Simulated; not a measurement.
# O8Y2Ta2, r2SCAN: a self-consistent calculation at fixed positions

Program: an electronic-structure code (development build), plane waves with its own PAW datasets. The cell is a known structure type with other elements put in, at an estimated volume. It was generated, and needn't be a real material.

## Input

Lengths are in Å, energies in eV and positions fractional. Keys for the starting density, mixing and convergence are left out.

```yaml
crystal:
  lattice:
    - [5.201611, 0.0, 0.0]
    - [-0.579344, 5.358209, 0.0]
    - [0.0, 0.0, 5.567319]
  atoms:
    - { symbol: O, position: [0.268, 0.43, 0.451] }
    - { symbol: O, position: [0.732, 0.07, 0.451] }
    - { symbol: O, position: [0.732, 0.57, 0.549] }
    - { symbol: O, position: [0.268, 0.93, 0.549] }
    - { symbol: "Y", position: [0.5, 0.25, 0.7325] }
    - { symbol: "Y", position: [0.5, 0.75, 0.2675] }
    - { symbol: Ta, position: [0.0, 0.25, 0.1956] }
    - { symbol: Ta, position: [0.0, 0.75, 0.8044] }
    - { symbol: O, position: [0.266, 0.014, 0.054] }
    - { symbol: O, position: [0.734, 0.486, 0.054] }
    - { symbol: O, position: [0.734, 0.986, 0.946] }
    - { symbol: O, position: [0.266, 0.514, 0.946] }
kpoints:
  mp_grid: { grid: [4, 4, 3], shift: [0.0, 0.5, 0.5] }
magnetization:
  spin_polarized: false
scf:
  occupations: { method: cold, width: 0.0197 }
  lower_state_search: "off"
hamiltonian:
  pseudopotentials: { kind: paw }
  xc: r2scan
basis:
  ecutwfc: 500
```

## Result

- Free energy: -32173.3491 eV per cell, -2681.1124 eV per atom (its zero depends on the PAW datasets)
- Energy extrapolated to zero smearing: -32173.3491 eV per cell
- Valence electrons: 96
- k-points at the start of the run: 16
- Spin: not polarised

Electrons near each atom are the smooth valence density's integral over a sphere (radii in Å: O 0.95, Y 1.40, Ta 1.40). The spheres may overlap, only waves up to 11 Å⁻¹ are summed, and the values aren't ionic charges.

| Atom | Electrons |
|---|---|
| O 1 | 5.70 |
| O 2 | 5.70 |
| O 3 | 5.70 |
| O 4 | 5.70 |
| Y 5 | 9.04 |
| Y 6 | 9.04 |
| Ta 7 | 10.81 |
| Ta 8 | 10.81 |
| O 9 | 5.71 |
| O 10 | 5.71 |
| O 11 | 5.71 |
| O 12 | 5.71 |

Long-wave Fourier components of the smooth valence density, as its integral over the cell times exp(-iG·r), in electrons:

| h k l | d, Å | Re | Im |
|---|---|---|---|
| 0 0 1 | 5.567 | 4.41 | 0.00 |
| 1 0 0 | 5.171 | -1.66 | 0.00 |
| 0 1 1 | 3.861 | -5.16 | 0.00 |
| 0 1 -1 | 3.861 | 5.16 | 0.00 |
| 1 0 1 | 3.789 | 6.97 | 0.00 |
| 1 0 -1 | 3.789 | 6.97 | 0.00 |
| 1 -1 1 | 3.215 | 22.8 | 0.00 |
| 1 -1 -1 | 3.215 | -22.8 | 0.00 |
| 1 1 1 | 2.985 | -22.9 | 0.00 |
| 1 1 -1 | 2.985 | 22.9 | 0.00 |
| 0 0 2 | 2.784 | 9.10 | 0.00 |
| 0 2 0 | 2.679 | 6.80 | 0.00 |
| 2 0 0 | 2.586 | -12.5 | 0.00 |
| 1 -2 0 | 2.491 | -13.7 | 0.00 |

This state isn't known to be the ground state.
